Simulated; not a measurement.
# Ba2, PBE: a self-consistent calculation at fixed positions

Program: an electronic-structure code (development build), plane waves with its own PAW datasets. The cell is a known structure type with other elements put in, at an estimated volume. It was generated, and needn't be a real material.

## Input

Lengths are in Å, energies in eV and positions fractional. Keys for the starting density, mixing and convergence are left out.

```yaml
crystal:
  lattice:
    - [2.398919, 4.155045, 0.0]
    - [-2.398919, 4.155045, 0.0]
    - [0.0, 0.0, 12.519669]
  atoms:
    - { symbol: Ba, position: [0.33333, 0.33334, 0.25] }
    - { symbol: Ba, position: [0.66666, 0.66667, 0.75] }
kpoints:
  mp_grid: { grid: [4, 4, 2], shift: [0.0, 0.0, 0.5] }
magnetization:
  spin_polarized: false
scf:
  occupations: { method: fermi_dirac }
  lower_state_search: "off"
hamiltonian:
  pseudopotentials: { kind: paw }
  xc: pbe
basis:
  ecutwfc: 420
```

## Result

- Free energy: -11897.8214 eV per cell, -5948.9107 eV per atom (its zero depends on the PAW datasets)
- Energy extrapolated to zero smearing: -11897.7320 eV per cell
- Valence electrons: 20
- k-points at the start of the run: 4
- Spin: not polarised

Electrons near each atom are the smooth valence density's integral over a sphere (radii in Å: Ba 1.40). The spheres may overlap, only waves up to 11 Å⁻¹ are summed, and the values aren't ionic charges.

| Atom | Electrons |
|---|---|
| Ba 1 | 7.27 |
| Ba 2 | 7.27 |

Long-wave Fourier components of the smooth valence density, as its integral over the cell times exp(-iG·r), in electrons:

| h k l | d, Å | Re | Im |
|---|---|---|---|
| 0 0 2 | 6.260 | -14.7 | 0.00 |
| 0 1 0 | 4.155 | -5.13 | 0.00 |
| 1 0 0 | 4.155 | -5.13 | 0.00 |
| 1 1 0 | 4.155 | -5.13 | 0.00 |
| 1 0 1 | 3.943 | -8.48 | 0.00 |
| 1 0 -1 | 3.943 | 8.48 | 0.00 |
| 0 1 1 | 3.943 | -8.48 | 0.00 |
| 0 1 -1 | 3.943 | 8.48 | 0.00 |
| 1 1 1 | 3.943 | 8.48 | 0.00 |
| 1 1 -1 | 3.943 | -8.48 | 0.00 |
| 1 0 2 | 3.462 | 4.26 | 0.00 |
| 1 0 -2 | 3.462 | 4.26 | 0.00 |
| 0 1 2 | 3.462 | 4.26 | 0.00 |
| 0 1 -2 | 3.462 | 4.26 | 0.00 |

This state isn't known to be the ground state.
